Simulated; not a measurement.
# Ag2P2Ge2, r2SCAN: a self-consistent calculation at fixed positions

Program: an electronic-structure code (development build), plane waves with its own PAW datasets. The cell is a known structure type with other elements put in, then strained and with its atoms displaced. It was generated, and needn't be a real material.

## Input

Lengths are in Å, energies in eV and positions fractional. Keys for the starting density, mixing and convergence are left out.

```yaml
crystal:
  lattice:
    - [4.17396, 0.070122, -0.004364]
    - [0.070122, 4.250354, 0.025329]
    - [-0.006616, 0.038394, 6.518498]
  atoms:
    - { symbol: Ag, position: [0.996327, 0.998549, 0.990519] }
    - { symbol: Ag, position: [0.495131, 0.51608, 0.013452] }
    - { symbol: P, position: [0.496586, 0.9982, 0.732808] }
    - { symbol: P, position: [0.003402, 0.516823, 0.278744] }
    - { symbol: Ge, position: [0.494618, 0.009395, 0.280386] }
    - { symbol: Ge, position: [0.000492, 0.505041, 0.728351] }
kpoints:
  mp_grid: { grid: [4, 4, 3], shift: [0.0, 0.5, 0.0] }
magnetization:
  spin_polarized: false
scf:
  occupations: { method: gaussian, width: 0.0463 }
  lower_state_search: "off"
hamiltonian:
  pseudopotentials: { kind: paw }
  xc: r2scan
basis:
  ecutwfc: 500
```

## Result

- Free energy: -25328.9449 eV per cell, -4221.4908 eV per atom (its zero depends on the PAW datasets)
- Energy extrapolated to zero smearing: -25328.9436 eV per cell
- Valence electrons: 76
- k-points at the start of the run: 24
- Spin: not polarised

Electrons near each atom are the smooth valence density's integral over a sphere (radii in Å: Ag 1.40, P 1.39, Ge 1.40). The spheres may overlap, only waves up to 11 Å⁻¹ are summed, and the values aren't ionic charges.

| Atom | Electrons |
|---|---|
| Ag 1 | 18.20 |
| Ag 2 | 18.19 |
| P 3 | 4.26 |
| P 4 | 4.24 |
| Ge 5 | 12.63 |
| Ge 6 | 12.64 |

Long-wave Fourier components of the smooth valence density, as its integral over the cell times exp(-iG·r), in electrons:

| h k l | d, Å | Re | Im |
|---|---|---|---|
| 0 0 1 | 6.518 | 29.0 | -0.27 |
| 0 1 0 | 4.248 | 0.08 | 1.72 |
| 1 0 0 | 4.172 | 0.01 | -0.65 |
| 0 1 1 | 3.579 | -0.90 | -12.3 |
| 0 1 -1 | 3.540 | 0.30 | 15.4 |
| 1 0 -1 | 3.518 | 0.79 | -17.9 |
| 1 0 1 | 3.510 | 0.06 | 17.9 |
| 0 0 2 | 3.259 | 3.45 | 0.68 |
| 1 1 0 | 3.028 | 2.59 | 0.26 |
| 1 -1 0 | 2.928 | 2.58 | 0.50 |
| 1 1 1 | 2.753 | 26.9 | -0.96 |
| 1 1 -1 | 2.739 | 26.7 | -0.16 |
| 1 -1 -1 | 2.681 | 26.7 | 2.30 |
| 1 -1 1 | 2.661 | 25.5 | 1.46 |

This state isn't known to be the ground state.
